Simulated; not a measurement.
# Hg2I2O11H6S, r2SCAN: a self-consistent calculation at fixed positions

Program: an electronic-structure code (development build), plane waves with its own PAW datasets. The cell is a crystal's, with a point defect. It was generated, and needn't be a real material.

## Input

Lengths are in Å, energies in eV and positions fractional. Keys for the starting density, mixing and convergence are left out.

```yaml
crystal:
  lattice:
    - [7.248043, -4.712148, -0.024917]
    - [2.320435, 4.696199, -0.036451]
    - [1.272303, 1.912945, 5.03983]
  atoms:
    - { symbol: Hg, position: [0.996587, 0.990807, 0.000777] }
    - { symbol: Hg, position: [0.494711, 0.515204, 0.011193] }
    - { symbol: I, position: [0.263287, 0.793944, 0.47263] }
    - { symbol: I, position: [0.755243, 0.274433, 0.467687] }
    - { symbol: O, position: [0.380107, 0.794955, 0.733962] }
    - { symbol: O, position: [0.896671, 0.326576, 0.729833] }
    - { symbol: O, position: [0.260913, 0.147738, 0.325426] }
    - { symbol: O, position: [0.763653, 0.667934, 0.312434] }
    - { symbol: O, position: [0.256224, 0.392062, 0.652996] }
    - { symbol: O, position: [0.755636, 0.892382, 0.637415] }
    - { symbol: H, position: [0.35955, 0.475821, 0.693539] }
    - { symbol: H, position: [0.860733, 0.999992, 0.698926] }
    - { symbol: O, position: [0.127742, 0.686664, 0.25966] }
    - { symbol: S, position: [0.618654, 0.200088, 0.238937] }
    - { symbol: O, position: [0.442347, 0.7737, 0.278753] }
    - { symbol: O, position: [0.94398, 0.259382, 0.281804] }
    - { symbol: H, position: [0.47045, 0.745326, 0.435911] }
    - { symbol: H, position: [0.96854, 0.223538, 0.463547] }
    - { symbol: O, position: [0.079718, 0.762364, 0.702285] }
    - { symbol: O, position: [0.588116, 0.253479, 0.696859] }
    - { symbol: H, position: [0.099554, 0.648156, 0.886933] }
    - { symbol: H, position: [0.601718, 0.165458, 0.885409] }
kpoints:
  mp_grid: { grid: [2, 4, 4], shift: [0.5, 0.0, 0.0] }
magnetization:
  spin_polarized: false
scf:
  occupations: { method: methfessel_paxton, width: 0.1811 }
  lower_state_search: "off"
hamiltonian:
  pseudopotentials: { kind: paw }
  xc: r2scan
total_charge: -1
basis:
  ecutwfc: 500
```

## Result

- Free energy: -49925.3581 eV per cell, -2269.3345 eV per atom (its zero depends on the PAW datasets)
- Energy extrapolated to zero smearing: -49925.3598 eV per cell
- Valence electrons: 153
- k-points at the start of the run: 16
- Spin: not polarised

Electrons near each atom are the smooth valence density's integral over a sphere (radii in Å: Hg 1.40, I 1.40, O 0.95, H 0.66, S 1.32). The spheres may overlap, only waves up to 11 Å⁻¹ are summed, and the values aren't ionic charges.

| Atom | Electrons |
|---|---|
| Hg 1 | 18.66 |
| Hg 2 | 19.03 |
| I 3 | 17.34 |
| I 4 | 17.19 |
| O 5 | 5.95 |
| O 6 | 5.70 |
| O 7 | 5.90 |
| O 8 | 5.72 |
| O 9 | 5.89 |
| O 10 | 5.87 |
| H 11 | 1.04 |
| H 12 | 0.83 |
| O 13 | 5.78 |
| S 14 | 6.76 |
| O 15 | 6.08 |
| O 16 | 5.92 |
| H 17 | 1.45 |
| H 18 | 1.10 |
| O 19 | 5.91 |
| O 20 | 5.99 |
| H 21 | 1.02 |
| H 22 | 1.06 |

Long-wave Fourier components of the smooth valence density, as its integral over the cell times exp(-iG·r), in electrons:

| h k l | d, Å | Re | Im |
|---|---|---|---|
| 1 0 0 | 8.573 | 0.09 | -0.91 |
| 0 0 1 | 5.057 | -12.2 | -5.12 |
| 0 1 0 | 4.749 | 1.19 | 3.47 |
| 0 1 1 | 4.497 | -0.97 | 2.29 |
| 1 0 1 | 4.463 | 0.18 | 1.06 |
| 1 -1 0 | 4.402 | -5.93 | 1.80 |
| 2 0 0 | 4.287 | 1.74 | 6.33 |
| 1 0 -1 | 4.256 | 0.12 | -0.88 |
| 1 -1 -1 | 4.109 | 51.9 | 1.24 |
| 1 1 0 | 3.944 | 53.3 | -4.47 |
| 1 1 1 | 3.866 | -2.74 | 6.43 |
| 2 -1 0 | 3.408 | -0.81 | -1.02 |
| 2 0 1 | 3.361 | 51.7 | -0.59 |
| 2 -1 -1 | 3.224 | -0.92 | -4.96 |

This state isn't known to be the ground state.
